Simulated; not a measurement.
# Sn2Ca6H3, a composed functional: a self-consistent calculation at fixed positions

Program: an electronic-structure code (development build), plane waves with its own PAW datasets. The cell is a crystal's, with a point defect. It was generated, and needn't be a real material.

## Input

Lengths are in Å, energies in eV and positions fractional. Keys for the starting density, mixing and convergence are left out.

```yaml
crystal:
  lattice:
    - [4.239136, 5.500044, -0.146796]
    - [4.443016, -5.65901, 0.184728]
    - [-0.022333, 0.15219, -5.07913]
  atoms:
    - { symbol: Sn, position: [0.684442, 0.293786, 0.702971] }
    - { symbol: Sn, position: [0.284718, 0.679418, 0.279366] }
    - { symbol: Ca, position: [0.099869, 0.867532, 0.733189] }
    - { symbol: Ca, position: [0.880924, 0.148279, 0.258113] }
    - { symbol: Ca, position: [0.597621, 0.789353, 0.821885] }
    - { symbol: Ca, position: [0.397704, 0.19129, 0.284542] }
    - { symbol: Ca, position: [0.814178, 0.537957, 0.200664] }
    - { symbol: Ca, position: [0.196245, 0.411957, 0.731029] }
    - { symbol: H, position: [0.176737, 0.165024, 0.953021] }
    - { symbol: H, position: [0.832086, 0.793465, 0.493662] }
    - { symbol: H, position: [0.14369, 0.107209, 0.517927] }
kpoints:
  mp_grid: { grid: [3, 3, 4], shift: [0.0, 0.5, 0.0] }
magnetization:
  spin_polarized: false
scf:
  occupations: { method: fermi_dirac, width: 0.0225 }
  lower_state_search: "off"
hamiltonian:
  pseudopotentials: { kind: paw }
  xc:
    exchange: { pbe: { weight: 1.0, kappa: 1.07, mu: 0.1405 } }
    correlation: { pbe: { weight: 1.0, beta: 0.0646 } }
basis:
  ecutwfc: 420
```

## Result

- Free energy: -22747.0755 eV per cell, -2067.9160 eV per atom (its zero depends on the PAW datasets)
- Energy extrapolated to zero smearing: -22747.0708 eV per cell
- Valence electrons: 91
- k-points at the start of the run: 19
- Spin: not polarised

Electrons near each atom are the smooth valence density's integral over a sphere (radii in Å: Sn 1.40, Ca 1.40, H 0.66). The spheres may overlap, only waves up to 11 Å⁻¹ are summed, and the values aren't ionic charges.

| Atom | Electrons |
|---|---|
| Sn 1 | 12.40 |
| Sn 2 | 12.34 |
| Ca 3 | 8.53 |
| Ca 4 | 8.50 |
| Ca 5 | 8.43 |
| Ca 6 | 8.53 |
| Ca 7 | 8.53 |
| Ca 8 | 8.52 |
| H 9 | 0.65 |
| H 10 | 0.64 |
| H 11 | 0.69 |

Long-wave Fourier components of the smooth valence density, as its integral over the cell times exp(-iG·r), in electrons:

| h k l | d, Å | Re | Im |
|---|---|---|---|
| 0 1 0 | 6.969 | -6.87 | -3.98 |
| 1 0 0 | 6.728 | -0.57 | -1.16 |
| 1 -1 0 | 5.569 | -10.2 | -1.11 |
| 0 0 1 | 5.072 | -4.52 | -0.28 |
| 1 1 0 | 4.339 | 12.5 | 0.87 |
| 0 1 -1 | 4.187 | -1.86 | 3.10 |
| 1 0 1 | 4.111 | -5.46 | 2.71 |
| 0 1 1 | 4.020 | 0.32 | 7.04 |
| 1 0 -1 | 3.993 | 4.17 | 4.69 |
| 1 -1 1 | 3.866 | 3.56 | 7.77 |
| 1 -1 -1 | 3.644 | 2.34 | -2.13 |
| 0 2 0 | 3.484 | -18.9 | -1.74 |
| 1 -2 0 | 3.459 | 15.2 | -2.10 |
| 2 -1 0 | 3.370 | 9.94 | -2.89 |

This state isn't known to be the ground state.
